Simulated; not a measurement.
# CoCPb2, a composed functional: a self-consistent calculation at fixed positions

Program: an electronic-structure code (development build), plane waves with its own PAW datasets. The system is an isolated atom, molecule or cluster in a periodic box.

## Input

Lengths are in Å, energies in eV and positions fractional. Keys for the starting density, mixing and convergence are left out.

```yaml
crystal:
  lattice:
    - [14.618179, 0.0, 0.0]
    - [0.0, 15.129673, 0.0]
    - [0.0, 0.0, 13.650874]
  atoms:
    - { symbol: Co, position: [0.498550787, 0.504388843, 0.471582466], spin: 3 }
    - { symbol: C, position: [0.603728078, 0.50255384, 0.424351869] }
    - { symbol: Pb, position: [0.446827868, 0.617124976, 0.575648131] }
    - { symbol: Pb, position: [0.396271922, 0.382875024, 0.446146163] }
kpoints:
  mp_grid: { grid: [1, 1, 1], shift: [0.0, 0.0, 0.0] }
magnetization:
  spin_polarized: true
scf:
  occupations: { method: gaussian, width: 0.0247 }
hamiltonian:
  pseudopotentials: { kind: paw }
  xc:
    exchange: { pbe: { weight: 1.0, kappa: 0.776, mu: 0.2041 } }
    correlation: lyp
basis:
  ecutwfc: 420
```

## Result

- Free energy: -29090.1135 eV per cell, -7272.5284 eV per atom (its zero depends on the PAW datasets)
- Energy extrapolated to zero smearing: -29090.1135 eV per cell
- Valence electrons: 49
- k-points at the start of the run: 1
- Spin: collinear
- Total spin moment of the cell: about 3.0 μB

Electrons near each atom are the smooth valence density's integral over a sphere (radii in Å: Co 1.39, C 1.06, Pb 1.40). The spheres may overlap, only waves up to 11 Å⁻¹ are summed, and the values aren't ionic charges. The spin moments are the program's own, from other spheres that don't overlap.

| Atom | Electrons | Spin moment, μB |
|---|---|---|
| Co 1 | 17.31 | 0.00 |
| C 2 | 3.47 | 0.40 |
| Pb 3 | 11.98 | 0.11 |
| Pb 4 | 11.96 | 0.12 |

Long-wave Fourier components of the smooth valence density, as its integral over the cell times exp(-iG·r), in electrons:

| h k l | d, Å | Re | Im |
|---|---|---|---|
| 0 1 0 | 15.130 | -40.8 | 0.53 |
| 1 0 0 | 14.618 | -43.4 | -10.2 |
| 0 0 1 | 13.651 | -44.6 | -3.15 |
| 1 1 0 | 10.513 | 34.1 | 4.93 |
| 1 -1 0 | 10.513 | 39.0 | 8.58 |
| 0 1 1 | 10.135 | 30.6 | 3.52 |
| 0 1 -1 | 10.135 | 44.2 | -3.55 |
| 1 0 1 | 9.977 | 40.0 | 11.4 |
| 1 0 -1 | 9.977 | 39.2 | 7.05 |
| 1 1 1 | 8.329 | -26.0 | -4.59 |
| 1 1 -1 | 8.329 | -36.3 | -5.18 |
| 1 -1 1 | 8.329 | -42.3 | -13.1 |
| 1 -1 -1 | 8.329 | -29.6 | -1.65 |
| 0 2 0 | 7.565 | 22.3 | -1.01 |

This state isn't known to be the ground state.
